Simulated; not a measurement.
# Li12Br4O4, revPBE: a self-consistent calculation at fixed positions

Program: an electronic-structure code (development build), plane waves with its own PAW datasets. The cell is disordered. It was generated, and needn't be a real material.

## Input

Lengths are in Å, energies in eV and positions fractional. Keys for the starting density, mixing and convergence are left out.

```yaml
crystal:
  lattice:
    - [5.583979, -0.357461, 0.509385]
    - [-0.074611, 6.485653, -0.640033]
    - [-0.93366, -0.256325, 7.51021]
  atoms:
    - { symbol: Li, position: [0.265253, 0.677252, 0.30494] }
    - { symbol: Li, position: [0.121001, 0.309662, 0.669453] }
    - { symbol: Li, position: [0.449129, 0.730207, 0.968544] }
    - { symbol: Li, position: [0.293747, 0.678883, 0.643473] }
    - { symbol: Li, position: [0.311686, 0.039004, 0.829138] }
    - { symbol: Li, position: [0.467736, 0.372884, 0.060399] }
    - { symbol: Li, position: [0.73645, 0.214903, 0.820852] }
    - { symbol: Li, position: [0.54918, 0.986613, 0.450792] }
    - { symbol: Li, position: [0.016204, 0.335533, 0.094139] }
    - { symbol: Li, position: [0.222897, 0.003564, 0.154712] }
    - { symbol: Li, position: [0.761576, 0.566397, 0.682177] }
    - { symbol: Li, position: [0.952295, 0.901473, 0.581197] }
    - { symbol: Br, position: [0.936663, 0.166928, 0.36939] }
    - { symbol: Br, position: [0.85921, 0.794081, 0.247004] }
    - { symbol: Br, position: [0.675214, 0.060735, 0.104048] }
    - { symbol: Br, position: [0.35108, 0.322851, 0.369969] }
    - { symbol: O, position: [0.964259, 0.51854, 0.442061] }
    - { symbol: O, position: [0.497602, 0.302314, 0.623684] }
    - { symbol: O, position: [0.749895, 0.891173, 0.85504] }
    - { symbol: O, position: [0.752052, 0.478071, 0.260235] }
kpoints:
  mp_grid: { grid: [3, 3, 3], shift: [0.5, 0.0, 0.5] }
magnetization:
  spin_polarized: false
scf:
  occupations: { method: fermi_dirac }
  lower_state_search: "off"
hamiltonian:
  pseudopotentials: { kind: paw }
  xc: revpbe
basis:
  ecutwfc: 420
```

## Result

- Free energy: -15878.0228 eV per cell, -793.9011 eV per atom (its zero depends on the PAW datasets)
- Energy extrapolated to zero smearing: -15877.9110 eV per cell
- Valence electrons: 88
- k-points at the start of the run: 14
- Spin: not polarised

Electrons near each atom are the smooth valence density's integral over a sphere (radii in Å: Li 1.40, Br 1.40, O 0.95). The spheres may overlap, only waves up to 11 Å⁻¹ are summed, and the values aren't ionic charges.

| Atom | Electrons |
|---|---|
| Li 1 | 2.86 |
| Li 2 | 2.83 |
| Li 3 | 2.78 |
| Li 4 | 2.59 |
| Li 5 | 2.63 |
| Li 6 | 2.94 |
| Li 7 | 2.92 |
| Li 8 | 2.79 |
| Li 9 | 2.91 |
| Li 10 | 2.96 |
| Li 11 | 2.73 |
| Li 12 | 2.77 |
| Br 13 | 6.50 |
| Br 14 | 6.39 |
| Br 15 | 6.50 |
| Br 16 | 6.38 |
| O 17 | 5.50 |
| O 18 | 5.55 |
| O 19 | 5.50 |
| O 20 | 5.49 |

Long-wave Fourier components of the smooth valence density, as its integral over the cell times exp(-iG·r), in electrons:

| h k l | d, Å | Re | Im |
|---|---|---|---|
| 0 0 1 | 7.502 | -8.26 | -12.2 |
| 0 1 0 | 6.437 | -0.17 | -8.45 |
| 1 0 0 | 5.594 | 0.64 | 12.5 |
| 0 1 -1 | 5.241 | 12.6 | 0.60 |
| 0 1 1 | 4.593 | 9.39 | 9.27 |
| 1 0 -1 | 4.577 | -9.27 | 12.3 |
| 1 -1 0 | 4.420 | 1.72 | -1.46 |
| 1 0 1 | 4.397 | -3.67 | -2.73 |
| 1 1 0 | 4.049 | -5.36 | 7.99 |
| 1 -1 1 | 3.909 | -1.62 | 8.32 |
| 0 0 2 | 3.751 | -6.57 | 2.05 |
| 1 1 -1 | 3.746 | 5.40 | -2.60 |
| 1 -1 -1 | 3.715 | 2.83 | 4.78 |
| 0 1 -2 | 3.446 | 5.15 | -4.35 |

This state isn't known to be the ground state.
